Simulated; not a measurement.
# CoN2C2S2, PBE with spin-orbit coupling: a self-consistent calculation at fixed positions

Program: an electronic-structure code (development build), plane waves with its own PAW datasets. The cell is strained, with displaced atoms. It was generated, and needn't be a real material.

## Input

Lengths are in Å, energies in eV and positions fractional. Keys for the starting density, mixing and convergence are left out.

```yaml
crystal:
  lattice:
    - [0.003171, 3.669174, -0.00426]
    - [5.246965, -1.830051, 0.003204]
    - [1.717716, 0.008251, -5.836641]
  atoms:
    - { symbol: Co, position: [0.016657, 0.999081, 0.021166], spin: 3, spin_axis: [0.00086, 1.0, -0.00116] }
    - { symbol: "N", position: [0.858138, 0.737835, 0.812369] }
    - { symbol: "N", position: [0.121254, 0.285168, 0.179748] }
    - { symbol: C, position: [0.763175, 0.522777, 0.775417] }
    - { symbol: C, position: [0.27393, 0.485053, 0.222982] }
    - { symbol: S, position: [0.624825, 0.246866, 0.736479] }
    - { symbol: S, position: [0.347622, 0.741129, 0.26005] }
kpoints:
  mp_grid: { grid: [5, 4, 3], shift: [0.0, 0.5, 0.0] }
magnetization:
  noncollinear: true
  spin_orbit: true
scf:
  occupations: { method: fermi_dirac, width: 0.1003 }
hamiltonian:
  pseudopotentials: { kind: paw_fr }
  xc: pbe
basis:
  ecutwfc: 420
```

## Result

The moments were held by a constraint that the input above leaves out: spin_locking {"lock_directions": true}.

- Free energy: -8196.8421 eV per cell, -1170.9774 eV per atom (its zero depends on the PAW datasets)
- Energy extrapolated to zero smearing: -8196.7758 eV per cell
- Valence electrons: 47
- k-points at the start of the run: 60
- Spin: spinor wavefunctions
- Total spin moment of the cell: about (0.0, 2.8, 0.0) μB

Electrons near each atom are the smooth valence density's integral over a sphere (radii in Å: Co 1.39, N 1.02, C 1.06, S 1.32). The spheres may overlap, only waves up to 11 Å⁻¹ are summed, and the values aren't ionic charges. The spin moments are the program's own, under a smooth weight round each atom that overlaps its neighbours', so an atom can show some of a neighbour's spin and they needn't add up to the total.

| Atom | Electrons | Spin moment (x, y, z), μB |
|---|---|---|
| Co 1 | 16.40 | 0.00, 2.14, 0.00 |
| N 2 | 5.22 | 0.00, 0.14, 0.00 |
| N 3 | 5.35 | 0.00, 0.19, 0.00 |
| C 4 | 4.90 | 0.00, 0.06, 0.00 |
| C 5 | 5.25 | 0.00, 0.07, 0.00 |
| S 6 | 5.88 | 0.00, 0.10, 0.00 |
| S 7 | 6.15 | 0.00, 0.11, 0.00 |

Long-wave Fourier components of the smooth valence density, as its integral over the cell times exp(-iG·r), in electrons:

| h k l | d, Å | Re | Im |
|---|---|---|---|
| 0 0 1 | 5.837 | 19.3 | -1.94 |
| 0 1 0 | 5.035 | 7.17 | 0.33 |
| 0 1 1 | 4.490 | 12.7 | -1.02 |
| 1 0 0 | 3.449 | 14.0 | -1.43 |
| 1 -1 0 | 3.446 | 13.8 | -1.06 |
| 0 1 -1 | 3.371 | 12.8 | 1.05 |
| 1 0 1 | 3.107 | 1.09 | -3.14 |
| 1 -1 -1 | 3.099 | 1.80 | 0.18 |
| 0 0 2 | 2.918 | -1.47 | -3.63 |
| 0 1 2 | 2.906 | 11.1 | -3.17 |
| 1 -1 1 | 2.852 | 25.5 | -2.09 |
| 1 0 -1 | 2.848 | 26.2 | 0.34 |
| 0 2 1 | 2.593 | 12.3 | -1.41 |
| 0 2 0 | 2.518 | 5.63 | 0.46 |
